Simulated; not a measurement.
# Cd4As6I2, r2SCAN: a self-consistent calculation at fixed positions

Program: an electronic-structure code (development build), plane waves with its own PAW datasets. The cell is a slab in vacuum. It was generated, and needn't be a real material.

## Input

Lengths are in Å, energies in eV and positions fractional. Keys for the starting density, mixing and convergence are left out.

```yaml
crystal:
  lattice:
    - [8.557461, 0.0, 0.0]
    - [0.753739, 6.407927, 0.0]
    - [0.0, 0.0, 22.49439568]
  atoms:
    - { symbol: Cd, position: [0.98386, 0.19718, 0.3778719] }
    - { symbol: Cd, position: [0.54448, 0.809996, 0.47732375] }
    - { symbol: Cd, position: [0.006728, 0.593801, 0.53728605] }
    - { symbol: Cd, position: [0.531106, 0.235509, 0.6221281] }
    - { symbol: As, position: [0.713641, 0.146244, 0.45438832] }
    - { symbol: As, position: [0.228446, 0.0328, 0.47463546] }
    - { symbol: As, position: [0.046976, 0.925787, 0.55608104] }
    - { symbol: As, position: [0.520964, 0.410025, 0.45170898] }
    - { symbol: As, position: [0.306105, 0.347406, 0.51438642] }
    - { symbol: As, position: [0.848449, 0.228842, 0.5512861] }
    - { symbol: I, position: [0.982247, 0.621366, 0.40382286] }
    - { symbol: I, position: [0.56849, 0.826051, 0.61484685] }
kpoints:
  mp_grid: { grid: [2, 3, 1], shift: [0.0, 0.0, 0.0] }
magnetization:
  spin_polarized: false
scf:
  occupations: { method: fermi_dirac }
  lower_state_search: "off"
hamiltonian:
  pseudopotentials: { kind: paw }
  xc: r2scan
efield:
  axis: 3
  dipole_correction: true
  amplitude: -0.257
basis:
  ecutwfc: 500
```

## Result

- Free energy: -77314.4431 eV per cell, -6442.8703 eV per atom (its zero depends on the PAW datasets)
- Energy extrapolated to zero smearing: -77314.3868 eV per cell
- Valence electrons: 204
- k-points at the start of the run: 4
- Spin: not polarised

Electrons near each atom are the smooth valence density's integral over a sphere (radii in Å: Cd 1.40, As 1.40, I 1.40). The spheres may overlap, only waves up to 11 Å⁻¹ are summed, and the values aren't ionic charges.

| Atom | Electrons |
|---|---|
| Cd 1 | 18.53 |
| Cd 2 | 18.60 |
| Cd 3 | 18.83 |
| Cd 4 | 18.59 |
| As 5 | 14.13 |
| As 6 | 13.96 |
| As 7 | 14.23 |
| As 8 | 14.22 |
| As 9 | 14.05 |
| As 10 | 13.94 |
| I 11 | 15.09 |
| I 12 | 15.12 |

Long-wave Fourier components of the smooth valence density, as its integral over the cell times exp(-iG·r), in electrons:

| h k l | d, Å | Re | Im |
|---|---|---|---|
| 0 0 1 | 22.494 | -180 | 3.64 |
| 0 0 2 | 11.247 | 120 | -4.37 |
| 1 0 0 | 8.499 | 3.80 | 14.0 |
| 1 0 1 | 7.950 | -6.13 | -34.9 |
| 1 0 -1 | 7.950 | -1.29 | 15.7 |
| 0 0 3 | 7.498 | -51.9 | 1.47 |
| 1 0 2 | 6.781 | 5.18 | 28.0 |
| 1 0 -2 | 6.781 | 0.34 | -30.5 |
| 0 1 0 | 6.408 | 11.3 | -23.5 |
| 0 1 1 | 6.163 | -13.6 | 24.7 |
| 0 1 -1 | 6.163 | -4.26 | 11.7 |
| 0 0 4 | 5.624 | 3.88 | 3.18 |
| 1 0 3 | 5.623 | 1.14 | 8.58 |
| 1 0 -3 | 5.623 | -0.37 | 17.7 |

This state isn't known to be the ground state.
